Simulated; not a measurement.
# VCCl2, a composed functional: a self-consistent calculation at fixed positions

Program: an electronic-structure code (development build), plane waves with its own PAW datasets. The cell is a known structure type with other elements put in, at an estimated volume. It was generated, and needn't be a real material.

## Input

Lengths are in Å, energies in eV and positions fractional. Keys for the starting density, mixing and convergence are left out.

```yaml
crystal:
  lattice:
    - [4.14959567, 0.0, 0.0]
    - [-2.07479833, 3.59366368, 0.0]
    - [-2.07479833, 1.19788789, 5.90908723]
  atoms:
    - { symbol: V, position: [0.0, 0.0, 0.0001], spin: 2.0 }
    - { symbol: C, position: [0.5, 0.5, 0.5], spin: 0.0 }
    - { symbol: Cl, position: [0.5855, 0.4145, 0.7565], spin: 0.0 }
    - { symbol: Cl, position: [0.4145, 0.5855, 0.2435], spin: 0.0 }
kpoints:
  mp_grid: { grid: [5, 5, 3], shift: [0, 0, 0] }
magnetization:
  spin_polarized: true
scf:
  occupations: { method: fermi_dirac }
hamiltonian:
  pseudopotentials: { kind: paw }
  xc:
    exchange: pbe
    correlation: pbe
    exx: { coeff: 0.403, omega: 0.105 }
basis:
  ecutwfc: 420
```

## Result

- Free energy: -5315.7794 eV per cell, -1328.9448 eV per atom (its zero depends on the PAW datasets)
- Energy extrapolated to zero smearing: -5315.7789 eV per cell
- Valence electrons: 31
- k-points at the start of the run: 24
- Spin: collinear
- Total spin moment of the cell: about 3.0 μB

Electrons near each atom are the smooth valence density's integral over a sphere (radii in Å: V 1.40, C 1.06, Cl 1.28). The spheres may overlap, only waves up to 11 Å⁻¹ are summed, and the values aren't ionic charges. The spin moments are the program's own, from other spheres that don't overlap.

| Atom | Electrons | Spin moment, μB |
|---|---|---|
| V 1 | 11.82 | 3.24 |
| C 2 | 4.76 | -0.29 |
| Cl 3 | 6.81 | -0.02 |
| Cl 4 | 6.81 | -0.02 |

Long-wave Fourier components of the smooth valence density, as its integral over the cell times exp(-iG·r), in electrons:

| h k l | d, Å | Re | Im |
|---|---|---|---|
| 0 0 1 | 5.909 | 8.29 | -0.01 |
| 1 0 0 | 3.522 | -0.42 | 0.00 |
| 0 1 0 | 3.522 | -0.42 | 0.00 |
| 1 -1 -1 | 3.522 | -0.57 | 0.01 |
| 1 0 -1 | 3.330 | 15.4 | 0.01 |
| 0 1 1 | 3.330 | 15.4 | -0.01 |
| 1 -1 0 | 3.330 | 15.4 | 0.00 |
| 0 0 2 | 2.954 | 4.16 | -0.01 |
| 1 0 1 | 2.791 | 6.88 | -0.01 |
| 0 1 -1 | 2.791 | 6.88 | 0.01 |
| 1 -1 -2 | 2.791 | 7.03 | 0.01 |
| 0 1 2 | 2.524 | 10.4 | -0.01 |
| 1 0 -2 | 2.524 | 10.4 | 0.01 |
| 1 -1 1 | 2.524 | 10.0 | 0.00 |

This state isn't known to be the ground state.
